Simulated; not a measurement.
# PbRb2Cl6, PBE with spin-orbit coupling: a self-consistent calculation at fixed positions

Program: an electronic-structure code (development build), plane waves with its own PAW datasets. The cell is strained, with displaced atoms. It was generated, and needn't be a real material.

## Input

Lengths are in Å, energies in eV and positions fractional. Keys for the starting density, mixing and convergence are left out.

```yaml
crystal:
  lattice:
    - [0.002353, 5.156249, 5.135008]
    - [5.114221, 0.009333, 5.128028]
    - [5.131207, 5.166255, -0.007654]
  atoms:
    - { symbol: Pb, position: [0.008772, 0.997532, 0.996818] }
    - { symbol: Rb, position: [0.242972, 0.253699, 0.254153] }
    - { symbol: Rb, position: [0.753094, 0.755169, 0.745981] }
    - { symbol: Cl, position: [0.757098, 0.2395, 0.24809] }
    - { symbol: Cl, position: [0.250622, 0.755068, 0.237289] }
    - { symbol: Cl, position: [0.243227, 0.741812, 0.758803] }
    - { symbol: Cl, position: [0.743362, 0.243452, 0.766965] }
    - { symbol: Cl, position: [0.246503, 0.242391, 0.748243] }
    - { symbol: Cl, position: [0.766112, 0.755159, 0.242212] }
kpoints:
  mp_grid: { grid: [3, 3, 3], shift: [0.5, 0.5, 0.5] }
magnetization:
  noncollinear: true
  spin_orbit: true
scf:
  occupations: { method: fermi_dirac, width: 0.023 }
hamiltonian:
  pseudopotentials: { kind: paw_fr }
  xc: pbe
basis:
  ecutwfc: 420
```

## Result

- Free energy: -24969.3099 eV per cell, -2774.3678 eV per atom (its zero depends on the PAW datasets)
- Energy extrapolated to zero smearing: -24969.3099 eV per cell
- Valence electrons: 74
- k-points at the start of the run: 14
- Spin: spinor wavefunctions, with every site's spin moment under 0.01 μB

Electrons near each atom are the smooth valence density's integral over a sphere (radii in Å: Pb 1.40, Rb 1.40, Cl 1.28). The spheres may overlap, only waves up to 11 Å⁻¹ are summed, and the values aren't ionic charges.

| Atom | Electrons |
|---|---|
| Pb 1 | 12.06 |
| Rb 2 | 7.43 |
| Rb 3 | 7.43 |
| Cl 4 | 6.19 |
| Cl 5 | 6.21 |
| Cl 6 | 6.19 |
| Cl 7 | 6.19 |
| Cl 8 | 6.20 |
| Cl 9 | 6.20 |

Long-wave Fourier components of the smooth valence density, as the integral over the cell of the density times exp(-iG·r), in electrons:

| h k l | d, Å | Re | Im |
|---|---|---|---|
| 0 0 1 | 5.946 | 12.8 | 0.20 |
| 1 1 1 | 5.934 | 12.6 | -0.18 |
| 1 0 0 | 5.931 | 12.8 | -0.61 |
| 0 1 0 | 5.920 | 12.5 | 0.19 |
| 1 0 1 | 5.157 | 8.82 | -0.96 |
| 1 1 0 | 5.135 | 8.85 | 1.04 |
| 0 1 1 | 5.122 | 8.76 | 0.66 |
| 1 1 2 | 3.641 | 10.1 | -0.02 |
| 0 1 -1 | 3.639 | 10.2 | 0.42 |
| 2 1 1 | 3.639 | 10.2 | -0.29 |
| 1 0 -1 | 3.631 | 10.1 | 0.18 |
| 1 -1 0 | 3.627 | 10.0 | -0.22 |
| 1 2 1 | 3.621 | 10.2 | -1.25 |
| 1 0 2 | 3.111 | 6.62 | -0.12 |

This state isn't known to be the ground state.
